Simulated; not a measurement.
# W2BiCuO8Br, RPBE +U: a self-consistent calculation at fixed positions

Program: an electronic-structure code (development build), plane waves with its own PAW datasets. The cell is a crystal's, with a point defect. It was generated, and needn't be a real material.

## Input

Lengths are in Å, energies in eV and positions fractional. Keys for the starting density, mixing and convergence are left out.

```yaml
crystal:
  lattice:
    - [6.537945, -0.04064, 0.213197]
    - [-2.307643, 6.214554, -0.08313]
    - [-0.001421, -2.286067, 4.967712]
  atoms:
    - { symbol: W, position: [0.068521, 0.617711, 0.388567] }
    - { symbol: W, position: [0.367544, 0.57423, 0.90282] }
    - { symbol: Bi, position: [0.711521, 0.06968, 0.643886] }
    - { symbol: Cu, position: [0.231503, 0.114103, 0.143856] }
    - { symbol: O, position: [0.192831, 0.806775, 0.18927] }
    - { symbol: O, position: [0.950055, 0.841244, 0.627513] }
    - { symbol: O, position: [0.785636, 0.379961, 0.119545] }
    - { symbol: O, position: [0.220395, 0.395903, 0.104448] }
    - { symbol: O, position: [0.483504, 0.344334, 0.634942] }
    - { symbol: O, position: [0.635906, 0.803498, 0.078559] }
    - { symbol: O, position: [0.043935, 0.391962, 0.569123] }
    - { symbol: O, position: [0.383219, 0.772125, 0.679359] }
    - { symbol: Br, position: [0.583523, 0.516465, 0.481172] }
kpoints:
  mp_grid: { grid: [3, 3, 4], shift: [0.5, 0.0, 0.5] }
magnetization:
  spin_polarized: false
scf:
  occupations: { method: methfessel_paxton, width: 0.0451 }
  lower_state_search: "off"
hamiltonian:
  pseudopotentials: { kind: paw }
  xc: rpbe
  hubbard:
    projectors: all-electron-ortho-atomic
    sites: [{ species: Cu, l: d, u_eff: 1.94 }]
total_charge: 2
basis:
  ecutwfc: 420
```

## Result

- Free energy: -47188.7251 eV per cell, -3629.9019 eV per atom (its zero depends on the PAW datasets)
- Energy extrapolated to zero smearing: -47188.7249 eV per cell
- Valence electrons: 115
- k-points at the start of the run: 18
- Spin: not polarised

Electrons near each atom are the smooth valence density's integral over a sphere (radii in Å: W 1.40, Bi 1.40, Cu 1.40, O 0.95, Br 1.40). The spheres may overlap, only waves up to 11 Å⁻¹ are summed, and the values aren't ionic charges.

| Atom | Electrons |
|---|---|
| W 1 | 12.41 |
| W 2 | 12.68 |
| Bi 3 | 12.23 |
| Cu 4 | 18.11 |
| O 5 | 5.62 |
| O 6 | 5.56 |
| O 7 | 5.47 |
| O 8 | 5.70 |
| O 9 | 5.84 |
| O 10 | 5.56 |
| O 11 | 5.54 |
| O 12 | 5.58 |
| Br 13 | 6.86 |

Eigenvalues of the Hubbard occupation matrices (for one spin):

- Cu 4 3d: 0.89 0.98 0.99 0.99 1.00

Long-wave Fourier components of the smooth valence density, as its integral over the cell times exp(-iG·r), in electrons:

| h k l | d, Å | Re | Im |
|---|---|---|---|
| 1 0 0 | 6.066 | -1.13 | -21.2 |
| 0 1 0 | 5.629 | -7.77 | 1.98 |
| 1 -1 0 | 5.207 | -0.41 | 5.73 |
| 0 0 1 | 4.962 | -0.08 | -5.35 |
| 0 1 -1 | 4.870 | 8.03 | -3.80 |
| 1 -1 1 | 4.223 | -6.25 | 0.20 |
| 1 0 -1 | 4.111 | 8.83 | -2.25 |
| 1 0 1 | 3.618 | -25.6 | -29.9 |
| 1 1 0 | 3.523 | 1.14 | 4.70 |
| 1 1 -1 | 3.480 | 14.4 | -34.7 |
| 2 -1 0 | 3.218 | -17.3 | -20.3 |
| 1 -2 1 | 3.180 | 20.0 | -28.5 |
| 1 -1 -1 | 3.180 | 31.8 | 5.43 |
| 0 1 1 | 3.128 | -1.01 | -5.53 |

This state isn't known to be the ground state.
